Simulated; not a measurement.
# MnO6MoBa2, r2SCAN: a self-consistent calculation at fixed positions

Program: an electronic-structure code (development build), plane waves with its own PAW datasets. The cell is strained, with displaced atoms. It was generated, and needn't be a real material.

## Input

Lengths are in Å, energies in eV and positions fractional. Keys for the starting density, mixing and convergence are left out.

```yaml
crystal:
  lattice:
    - [0.12549, 4.095115, 4.096123]
    - [4.170781, 0.099626, 4.121987]
    - [4.211728, 4.161926, 0.058679]
  atoms:
    - { symbol: Mn, position: [0.99094, 0.994539, 0.983133] }
    - { symbol: O, position: [0.738003, 0.286835, 0.224757] }
    - { symbol: O, position: [0.203639, 0.773965, 0.269631] }
    - { symbol: O, position: [0.239012, 0.758134, 0.7442] }
    - { symbol: O, position: [0.763255, 0.265049, 0.72425] }
    - { symbol: O, position: [0.274795, 0.273204, 0.75313] }
    - { symbol: O, position: [0.733536, 0.7348, 0.260767] }
    - { symbol: Mo, position: [0.480974, 0.518155, 0.529001] }
    - { symbol: Ba, position: [0.268217, 0.272075, 0.233079] }
    - { symbol: Ba, position: [0.783477, 0.724811, 0.755376] }
kpoints:
  mp_grid: { grid: [4, 4, 4], shift: [0.0, 0.5, 0.5] }
magnetization:
  spin_polarized: false
scf:
  occupations: { method: fermi_dirac }
  lower_state_search: "off"
hamiltonian:
  pseudopotentials: { kind: paw }
  xc: r2scan
basis:
  ecutwfc: 500
```

## Result

- Free energy: -24219.6200 eV per cell, -2421.9620 eV per atom (its zero depends on the PAW datasets)
- Energy extrapolated to zero smearing: -24219.5264 eV per cell
- Valence electrons: 85
- k-points at the start of the run: 32
- Spin: not polarised

Electrons near each atom are the smooth valence density's integral over a sphere (radii in Å: Mn 1.40, O 0.95, Mo 1.40, Ba 1.40). The spheres may overlap, only waves up to 11 Å⁻¹ are summed, and the values aren't ionic charges.

| Atom | Electrons |
|---|---|
| Mn 1 | 14.61 |
| O 2 | 5.63 |
| O 3 | 5.65 |
| O 4 | 5.78 |
| O 5 | 5.73 |
| O 6 | 5.75 |
| O 7 | 5.72 |
| Mo 8 | 13.41 |
| Ba 9 | 7.39 |
| Ba 10 | 7.42 |

Long-wave Fourier components of the smooth valence density, as its integral over the cell times exp(-iG·r), in electrons:

| h k l | d, Å | Re | Im |
|---|---|---|---|
| 1 1 1 | 4.838 | -0.17 | 4.33 |
| 0 0 1 | 4.746 | 1.96 | 3.11 |
| 0 1 0 | 4.684 | -1.60 | 1.71 |
| 1 0 0 | 4.645 | 3.36 | -0.27 |
| 0 1 1 | 4.125 | 20.5 | -2.99 |
| 1 1 0 | 4.079 | 21.6 | 2.39 |
| 1 0 1 | 4.076 | 21.0 | 2.42 |
| 1 1 2 | 2.960 | 14.2 | -2.62 |
| 1 2 1 | 2.930 | 15.0 | 0.49 |
| 2 1 1 | 2.894 | 15.1 | 1.36 |
| 0 1 -1 | 2.873 | 14.4 | -1.35 |
| 1 0 -1 | 2.871 | 13.8 | 1.20 |
| 1 -1 0 | 2.843 | 14.7 | -2.94 |
| 1 2 2 | 2.527 | -0.53 | 6.55 |

This state isn't known to be the ground state.
